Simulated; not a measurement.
# Cs2CrO3, a composed functional: a self-consistent calculation at fixed positions

Program: an electronic-structure code (development build), plane waves with its own PAW datasets. The cell is a known structure type with other elements put in, at an estimated volume. It was generated, and needn't be a real material.

## Input

Lengths are in Å, energies in eV and positions fractional. Keys for the starting density, mixing and convergence are left out.

```yaml
crystal:
  lattice:
    - [0.0, 0.0, 4.04280757]
    - [0.0, -4.29973786, 0.0]
    - [7.02659491, 2.14986893, -2.02140429]
  atoms:
    - { symbol: Cs, position: [0.3539, 0.3539, 0.7078] }
    - { symbol: Cs, position: [0.6461, 0.6461, 0.2922] }
    - { symbol: Cr, position: [0.0, 0.0, 0.0] }
    - { symbol: O, position: [0.0, 0.5, 0.0] }
    - { symbol: O, position: [0.1519, 0.1519, 0.3038] }
    - { symbol: O, position: [0.8481, 0.8481, 0.6962] }
kpoints:
  mp_grid: { grid: [5, 5, 3], shift: [0.5, 0.0, 0.0] }
magnetization:
  spin_polarized: false
scf:
  occupations: { method: fermi_dirac }
  lower_state_search: "off"
hamiltonian:
  pseudopotentials: { kind: paw }
  xc: { exchange: { rpw86: 0.74, pbe: 0.26 }, correlation: lyp }
basis:
  ecutwfc: 420
```

## Result

- Free energy: -16524.8458 eV per cell, -2754.1410 eV per atom (its zero depends on the PAW datasets)
- Energy extrapolated to zero smearing: -16524.7759 eV per cell
- Valence electrons: 50
- k-points at the start of the run: 38
- Spin: not polarised

Electrons near each atom are the smooth valence density's integral over a sphere (radii in Å: Cs 1.40, Cr 1.40, O 0.95). The spheres may overlap, only waves up to 11 Å⁻¹ are summed, and the values aren't ionic charges.

| Atom | Electrons |
|---|---|
| Cs 1 | 6.74 |
| Cs 2 | 6.74 |
| Cr 3 | 12.95 |
| O 4 | 5.52 |
| O 5 | 5.46 |
| O 6 | 5.46 |

Long-wave Fourier components of the smooth valence density, as its integral over the cell times exp(-iG·r), in electrons:

| h k l | d, Å | Re | Im |
|---|---|---|---|
| 0 0 1 | 7.027 | 10.8 | 0.00 |
| 0 1 0 | 4.112 | 5.74 | 0.00 |
| 0 1 -1 | 4.112 | 5.74 | 0.00 |
| 1 0 0 | 3.885 | 16.1 | 0.00 |
| 1 0 -1 | 3.885 | 16.1 | 0.00 |
| 0 0 2 | 3.513 | 0.33 | 0.00 |
| 0 1 1 | 3.168 | 2.12 | 0.00 |
| 0 1 -2 | 3.168 | 2.12 | 0.00 |
| 1 0 1 | 3.061 | 10.9 | 0.00 |
| 1 0 -2 | 3.061 | 10.9 | 0.00 |
| 1 -1 0 | 2.945 | 19.3 | 0.00 |
| 1 1 -1 | 2.945 | 19.3 | 0.00 |
| 1 1 0 | 2.716 | 0.44 | 0.00 |
| 1 1 -2 | 2.716 | 0.44 | 0.00 |

This state isn't known to be the ground state.
